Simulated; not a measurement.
# Rh3H3Yb3, r2SCAN: a self-consistent calculation at fixed positions

Program: an electronic-structure code (development build), plane waves with its own PAW datasets. The cell is a known structure type with other elements put in, at an estimated volume. It was generated, and needn't be a real material.

## Input

Lengths are in Å, energies in eV and positions fractional. Keys for the starting density, mixing and convergence are left out.

```yaml
crystal:
  lattice:
    - [3.28141, 5.683568, 0.0]
    - [-3.28141, 5.683568, 0.0]
    - [0.0, 0.0, 3.341885]
  atoms:
    - { symbol: Rh, position: [0.0, 0.0, 0.5] }
    - { symbol: H, position: [0.74116, 0.25884, 0.0] }
    - { symbol: H, position: [0.25884, 0.0, 0.0] }
    - { symbol: H, position: [0.0, 0.74116, 0.0] }
    - { symbol: Yb, position: [0.40473, 0.59527, 0.5] }
    - { symbol: Yb, position: [0.59527, 0.0, 0.5] }
    - { symbol: Yb, position: [0.0, 0.40473, 0.5] }
    - { symbol: Rh, position: [0.3333, 0.3334, 0.0] }
    - { symbol: Rh, position: [0.6667, 0.6666, 0.0] }
kpoints:
  mp_grid: { grid: [3, 3, 5], shift: [0.0, 0.0, 0.0] }
magnetization:
  spin_polarized: false
scf:
  occupations: { method: fermi_dirac }
  lower_state_search: standard
hamiltonian:
  pseudopotentials: { kind: paw }
  xc: r2scan
basis:
  ecutwfc: 500
```

## Result

- Free energy: -60710.2142 eV per cell, -6745.5794 eV per atom (its zero depends on the PAW datasets)
- Energy extrapolated to zero smearing: -60710.0140 eV per cell
- Valence electrons: 126
- k-points at the start of the run: 12
- Spin: not polarised

Electrons near each atom are the smooth valence density's integral over a sphere (radii in Å: Rh 1.40, H 0.66, Yb 1.40). The spheres may overlap, only waves up to 11 Å⁻¹ are summed, and the values aren't ionic charges.

| Atom | Electrons |
|---|---|
| Rh 1 | 16.21 |
| H 2 | 0.52 |
| H 3 | 0.52 |
| H 4 | 0.52 |
| Yb 5 | 22.45 |
| Yb 6 | 22.45 |
| Yb 7 | 22.45 |
| Rh 8 | 16.70 |
| Rh 9 | 16.70 |

Long-wave Fourier components of the smooth valence density, as its integral over the cell times exp(-iG·r), in electrons:

| h k l | d, Å | Re | Im |
|---|---|---|---|
| 0 1 0 | 5.684 | -13.0 | 0.00 |
| 1 0 0 | 5.684 | -13.0 | 0.00 |
| 1 1 0 | 5.684 | -13.0 | 0.00 |
| 0 0 1 | 3.342 | -38.5 | 0.00 |
| 1 -1 0 | 3.281 | 11.8 | 34.2 |
| 1 2 0 | 3.281 | 11.8 | 34.2 |
| 2 1 0 | 3.281 | 11.8 | -34.2 |
| 0 1 1 | 2.881 | -9.87 | 0.00 |
| 0 1 -1 | 2.881 | -9.87 | 0.00 |
| 1 0 1 | 2.881 | -9.86 | 0.00 |
| 1 0 -1 | 2.881 | -9.86 | 0.00 |
| 1 1 1 | 2.881 | -9.86 | 0.00 |
| 1 1 -1 | 2.881 | -9.86 | 0.00 |
| 0 2 0 | 2.842 | 26.9 | 0.00 |

This state isn't known to be the ground state.
